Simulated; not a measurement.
# Pt2Br4, a composed functional: a self-consistent calculation at fixed positions

Program: an electronic-structure code (development build), plane waves with its own PAW datasets. The cell is a known structure type with other elements put in, at an estimated volume. It was generated, and needn't be a real material.

## Input

Lengths are in Å, energies in eV and positions fractional. Keys for the starting density, mixing and convergence are left out.

```yaml
crystal:
  lattice:
    - [3.909412, 0.0, 0.0]
    - [0.0, 5.338432, 0.0]
    - [0.0, 0.0, 6.342472]
  atoms:
    - { symbol: Pt, position: [0.0, 0.0, 0.0] }
    - { symbol: Pt, position: [0.5, 0.5, 0.5] }
    - { symbol: Br, position: [0.0, 0.22, 0.36] }
    - { symbol: Br, position: [0.5, 0.28, 0.86] }
    - { symbol: Br, position: [0.0, 0.78, 0.64] }
    - { symbol: Br, position: [0.5, 0.72, 0.14] }
kpoints:
  mp_grid: { grid: [5, 4, 3], shift: [0.5, 0.5, 0.0] }
magnetization:
  spin_polarized: false
scf:
  occupations: { method: fermi_dirac, width: 0.0493 }
  lower_state_search: "off"
hamiltonian:
  pseudopotentials: { kind: paw }
  xc:
    exchange: { pbe: { weight: 1.0, kappa: 0.741, mu: 0.2076 } }
    correlation: pbesol
basis:
  ecutwfc: 420
```

## Result

- Free energy: -36164.8525 eV per cell, -6027.4754 eV per atom (its zero depends on the PAW datasets)
- Energy extrapolated to zero smearing: -36164.8359 eV per cell
- Valence electrons: 64
- k-points at the start of the run: 12
- Spin: not polarised

Electrons near each atom are the smooth valence density's integral over a sphere (radii in Å: Pt 1.40, Br 1.40). The spheres may overlap, only waves up to 11 Å⁻¹ are summed, and the values aren't ionic charges.

| Atom | Electrons |
|---|---|
| Pt 1 | 16.92 |
| Pt 2 | 16.92 |
| Br 3 | 6.15 |
| Br 4 | 6.15 |
| Br 5 | 6.15 |
| Br 6 | 6.15 |

Long-wave Fourier components of the smooth valence density, as the integral over the cell of the density times exp(-iG·r), in electrons:

| h k l | d, Å | Re | Im |
|---|---|---|---|
| 0 1 1 | 4.084 | 24.9 | 0.00 |
| 0 1 -1 | 4.084 | 24.9 | 0.00 |
| 1 0 1 | 3.328 | 15.2 | 0.00 |
| 1 0 -1 | 3.328 | 15.2 | 0.00 |
| 0 0 2 | 3.171 | 20.4 | 0.00 |
| 1 1 0 | 3.154 | 24.9 | 0.00 |
| 1 -1 0 | 3.154 | 24.9 | 0.00 |
| 1 1 1 | 2.824 | -7.60 | 0.00 |
| 1 1 -1 | 2.824 | 7.60 | 0.00 |
| 1 -1 1 | 2.824 | 7.60 | 0.00 |
| 1 -1 -1 | 2.824 | -7.60 | 0.00 |
| 0 1 2 | 2.727 | 8.86 | 0.00 |
| 0 1 -2 | 2.727 | -8.86 | 0.00 |
| 0 2 0 | 2.669 | 11.2 | 0.00 |

This state isn't known to be the ground state.
